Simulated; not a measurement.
# Co4Sc2, PBE: a self-consistent calculation at fixed positions

Program: an electronic-structure code (development build), plane waves with its own PAW datasets. The cell is a known structure type with other elements put in, then strained and with its atoms displaced. It was generated, and needn't be a real material.

## Input

Lengths are in Å, energies in eV and positions fractional. Keys for the starting density, mixing and convergence are left out.

```yaml
crystal:
  lattice:
    - [0.014148, 3.601312, 3.393604]
    - [3.486978, 0.002712, 3.405039]
    - [3.549104, 3.674873, -0.059413]
  atoms:
    - { symbol: Co, position: [0.625319, 0.612486, 0.633428] }
    - { symbol: Co, position: [0.141019, 0.625377, 0.610004] }
    - { symbol: Co, position: [0.626766, 0.628892, 0.141042] }
    - { symbol: Co, position: [0.623542, 0.11756, 0.620259] }
    - { symbol: Sc, position: [0.012926, 0.992431, 0.994892] }
    - { symbol: Sc, position: [0.257453, 0.227179, 0.254716] }
kpoints:
  mp_grid: { grid: [5, 5, 4], shift: [0.5, 0.5, 0.0] }
magnetization:
  spin_polarized: false
scf:
  occupations: { method: fermi_dirac }
  lower_state_search: "off"
hamiltonian:
  pseudopotentials: { kind: paw }
  xc: pbe
basis:
  ecutwfc: 420
```

## Result

- Free energy: -24777.9486 eV per cell, -4129.6581 eV per atom (its zero depends on the PAW datasets)
- Energy extrapolated to zero smearing: -24777.8017 eV per cell
- Valence electrons: 90
- k-points at the start of the run: 51
- Spin: not polarised

Electrons near each atom are the smooth valence density's integral over a sphere (radii in Å: Co 1.39, Sc 1.40). The spheres may overlap, only waves up to 11 Å⁻¹ are summed, and the values aren't ionic charges.

| Atom | Electrons |
|---|---|
| Co 1 | 16.82 |
| Co 2 | 16.84 |
| Co 3 | 16.83 |
| Co 4 | 16.84 |
| Sc 5 | 9.54 |
| Sc 6 | 9.56 |

Long-wave Fourier components of the smooth valence density, as its integral over the cell times exp(-iG·r), in electrons:

| h k l | d, Å | Re | Im |
|---|---|---|---|
| 0 0 1 | 4.142 | -14.4 | 10.9 |
| 1 1 1 | 4.049 | -13.6 | -11.4 |
| 0 1 0 | 4.047 | -11.3 | 12.8 |
| 1 0 0 | 4.031 | -13.8 | 10.8 |
| 1 0 1 | 3.636 | 1.42 | 0.15 |
| 0 1 1 | 3.510 | 2.28 | -0.32 |
| 1 1 0 | 3.428 | 1.21 | -0.97 |
| 1 1 2 | 2.552 | 11.0 | 5.72 |
| 0 1 -1 | 2.519 | 10.4 | 0.34 |
| 1 -1 0 | 2.499 | 10.4 | -0.90 |
| 2 1 1 | 2.470 | 10.3 | 0.08 |
| 1 0 -1 | 2.469 | 10.6 | 0.83 |
| 1 2 1 | 2.436 | 10.1 | -3.20 |
| 1 0 2 | 2.201 | 22.0 | 16.4 |

This state isn't known to be the ground state.
